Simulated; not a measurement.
# Rh3NdB, r2SCAN: a self-consistent calculation at fixed positions

Program: an electronic-structure code (development build), plane waves with its own PAW datasets. The cell is strained, with displaced atoms. It was generated, and needn't be a real material.

## Input

Lengths are in Å, energies in eV and positions fractional. Keys for the starting density, mixing and convergence are left out.

```yaml
crystal:
  lattice:
    - [4.280611, -0.012632, -0.029383]
    - [-0.012632, 4.329875, -0.025368]
    - [-0.029383, -0.025368, 4.290466]
  atoms:
    - { symbol: Rh, position: [0.00401, 0.50245, 0.496277] }
    - { symbol: Rh, position: [0.49668, 0.997454, 0.496758] }
    - { symbol: Rh, position: [0.497735, 0.504796, 0.002974] }
    - { symbol: Nd, position: [0.996, 0.998827, 0.998413] }
    - { symbol: B, position: [0.500999, 0.510497, 0.492113] }
kpoints:
  mp_grid: { grid: [4, 4, 4], shift: [0.0, 0.0, 0.5] }
magnetization:
  spin_polarized: false
scf:
  occupations: { method: cold, width: 0.0232 }
  lower_state_search: standard
hamiltonian:
  pseudopotentials: { kind: paw }
  xc: r2scan
basis:
  ecutwfc: 500
```

## Result

- Free energy: -26748.1023 eV per cell, -5349.6205 eV per atom (its zero depends on the PAW datasets)
- Energy extrapolated to zero smearing: -26748.1022 eV per cell
- Valence electrons: 68
- k-points at the start of the run: 32
- Spin: not polarised

Electrons near each atom are the smooth valence density's integral over a sphere (radii in Å: Rh 1.40, Nd 1.40, B 1.15). The spheres may overlap, only waves up to 11 Å⁻¹ are summed, and the values aren't ionic charges.

| Atom | Electrons |
|---|---|
| Rh 1 | 16.37 |
| Rh 2 | 16.35 |
| Rh 3 | 16.37 |
| Nd 4 | 11.54 |
| B 5 | 3.16 |

Long-wave Fourier components of the smooth valence density, as its integral over the cell times exp(-iG·r), in electrons:

| h k l | d, Å | Re | Im |
|---|---|---|---|
| 0 1 0 | 4.330 | -6.17 | 1.04 |
| 0 0 1 | 4.290 | -6.17 | -0.85 |
| 1 0 0 | 4.280 | -6.18 | -0.57 |
| 0 1 -1 | 3.066 | -2.93 | -0.45 |
| 1 -1 0 | 3.053 | -2.92 | 0.75 |
| 1 0 -1 | 3.051 | -2.90 | 0.19 |
| 1 1 0 | 3.035 | -2.91 | -0.02 |
| 0 1 1 | 3.030 | -2.92 | 0.31 |
| 1 0 1 | 3.009 | -2.96 | 0.81 |
| 1 1 -1 | 2.499 | 30.9 | -0.16 |
| 1 -1 -1 | 2.489 | 30.7 | 0.15 |
| 1 -1 1 | 2.486 | 30.7 | 0.58 |
| 1 1 1 | 2.457 | 30.2 | 0.27 |
| 0 2 0 | 2.165 | 26.8 | -0.47 |

This state isn't known to be the ground state.
